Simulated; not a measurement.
# In2N2, PBE: a self-consistent calculation at fixed positions

Program: an electronic-structure code (development build), plane waves with its own PAW datasets. The cell matches entry 1010169 of the Crystallography Open Database, at 1.050 times its volume per atom.

## Input

Lengths are in Å, energies in eV and positions fractional. Keys for the starting density, mixing and convergence are left out.

```yaml
crystal:
  lattice:
    - [3.590342, 0.0, 0.0]
    - [-1.795171, 3.10933, 0.0]
    - [0.0, 0.0, 5.7854]
  atoms:
    - { symbol: In, position: [0.3333, 0.6667, 0.0], spin: 0.25 }
    - { symbol: In, position: [0.6666, 0.3333, 0.5], spin: 0.25 }
    - { symbol: "N", position: [0.3333, 0.6667, 0.375], spin: 0.25 }
    - { symbol: "N", position: [0.6666, 0.3333, 0.875], spin: 0.25 }
kpoints:
  mp_grid: { grid: [6, 6, 3], shift: [0.0, 0.0, 0.0] }
magnetization:
  spin_polarized: true
scf:
  occupations: { method: fermi_dirac, width: 0.0373 }
hamiltonian:
  pseudopotentials: { kind: paw }
  xc: pbe
basis:
  ecutwfc: 420
total_charge: 1.0
```

## Result

- Free energy: -11971.4747 eV per cell, -2992.8687 eV per atom (its zero depends on the PAW datasets)
- Energy extrapolated to zero smearing: -11971.4679 eV per cell
- Valence electrons: 35
- k-points at the start of the run: 26
- Spin: collinear
- Total spin moment of the cell: about 0.2 μB

Electrons near each atom are the smooth valence density's integral over a sphere (radii in Å: In 1.40, N 1.02). The spheres may overlap, only waves up to 11 Å⁻¹ are summed, and the values aren't ionic charges. The spin moments are the program's own, from other spheres that don't overlap.

| Atom | Electrons | Spin moment, μB |
|---|---|---|
| In 1 | 11.47 | 0.01 |
| In 2 | 11.47 | 0.01 |
| N 3 | 4.66 | 0.10 |
| N 4 | 4.66 | 0.10 |

Long-wave Fourier components of the smooth valence density, as its integral over the cell times exp(-iG·r), in electrons:

| h k l | d, Å | Re | Im |
|---|---|---|---|
| 0 1 0 | 3.109 | -11.3 | 0.00 |
| 1 0 0 | 3.109 | -11.3 | 0.00 |
| 1 -1 0 | 3.109 | -11.3 | 0.00 |
| 0 0 2 | 2.893 | 14.6 | 6.63 |
| 0 1 1 | 2.739 | 3.84 | 8.19 |
| 0 1 -1 | 2.739 | -3.84 | 8.19 |
| 1 0 1 | 2.739 | -3.84 | -8.19 |
| 1 0 -1 | 2.739 | 3.84 | -8.18 |
| 1 -1 1 | 2.739 | 3.84 | 8.19 |
| 1 -1 -1 | 2.739 | -3.84 | 8.18 |
| 0 1 2 | 2.118 | -5.24 | -2.17 |
| 0 1 -2 | 2.118 | -5.24 | 2.17 |
| 1 0 2 | 2.118 | -5.24 | -2.17 |
| 1 0 -2 | 2.118 | -5.24 | 2.17 |

This state isn't known to be the ground state.
